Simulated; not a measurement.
# CrF6Cs2Na, HSE06: a self-consistent calculation at fixed positions

Program: an electronic-structure code (development build), plane waves with its own PAW datasets. The cell is a known structure type with other elements put in, at an estimated volume. It was generated, and needn't be a real material.

## Input

Lengths are in Å, energies in eV and positions fractional. Keys for the starting density, mixing and convergence are left out.

```yaml
crystal:
  lattice:
    - [0.0, 4.241125, 4.241125]
    - [4.241125, 0.0, 4.241125]
    - [4.241125, 4.241125, 0.0]
  atoms:
    - { symbol: Cr, position: [0.0, 0.0, 0.0] }
    - { symbol: F, position: [0.7707, 0.2293, 0.2293] }
    - { symbol: F, position: [0.2293, 0.7707, 0.2293] }
    - { symbol: F, position: [0.2293, 0.7707, 0.7707] }
    - { symbol: F, position: [0.7707, 0.2293, 0.7707] }
    - { symbol: F, position: [0.2293, 0.2293, 0.7707] }
    - { symbol: F, position: [0.7707, 0.7707, 0.2293] }
    - { symbol: Cs, position: [0.25, 0.25, 0.25] }
    - { symbol: Cs, position: [0.75, 0.75, 0.75] }
    - { symbol: Na, position: [0.5, 0.5, 0.5] }
kpoints:
  mp_grid: { grid: [2, 2, 2], shift: [0, 0, 0] }
magnetization:
  spin_polarized: false
scf:
  occupations: { method: cold, width: 0.0655 }
hamiltonian:
  pseudopotentials: { kind: paw }
  xc: hse06
basis:
  ecutwfc: 420
```

## Result

The hybrid ran on the mesh above. Its free energy and density were then corrected to a 4×4×4 mesh, by adding the change that a PBE run showed between the two meshes.

- Free energy: -21070.9375 eV per cell, -2107.0937 eV per atom (its zero depends on the PAW datasets)
- Valence electrons: 83
- k-points at the start of the run: 3
- Spin: not polarised

Electrons near each atom are the smooth valence density's integral over a sphere (radii in Å: Cr 1.40, F 0.96, Cs 1.40, Na 1.40). The spheres may overlap, only waves up to 11 Å⁻¹ are summed, and the values aren't ionic charges.

| Atom | Electrons |
|---|---|
| Cr 1 | 14.01 |
| F 2 | 6.76 |
| F 3 | 6.76 |
| F 4 | 6.76 |
| F 5 | 6.76 |
| F 6 | 6.76 |
| F 7 | 6.76 |
| Cs 8 | 6.74 |
| Cs 9 | 6.74 |
| Na 10 | 8.40 |

Long-wave Fourier components of the smooth valence density, as the integral over the cell of the density times exp(-iG·r), in electrons:

| h k l | d, Å | Re | Im |
|---|---|---|---|
| 0 1 0 | 4.897 | 8.81 | 0.00 |
| 1 0 0 | 4.897 | 8.81 | 0.00 |
| 1 1 1 | 4.897 | 8.81 | 0.00 |
| 0 0 1 | 4.897 | 8.81 | 0.00 |
| 0 1 1 | 4.241 | 21.3 | 0.00 |
| 1 0 1 | 4.241 | 21.3 | 0.00 |
| 1 1 0 | 4.241 | 21.3 | 0.00 |
| 1 -1 0 | 2.999 | 11.5 | 0.00 |
| 0 1 -1 | 2.999 | 11.5 | 0.00 |
| 1 0 -1 | 2.999 | 11.5 | 0.00 |
| 1 1 2 | 2.999 | 11.5 | 0.00 |
| 1 2 1 | 2.999 | 11.5 | 0.00 |
| 2 1 1 | 2.999 | 11.5 | 0.00 |
| 0 1 2 | 2.558 | 0.80 | 0.00 |

This state isn't known to be the ground state. Spin polarisation was switched off, and a magnetic state may lie much lower.
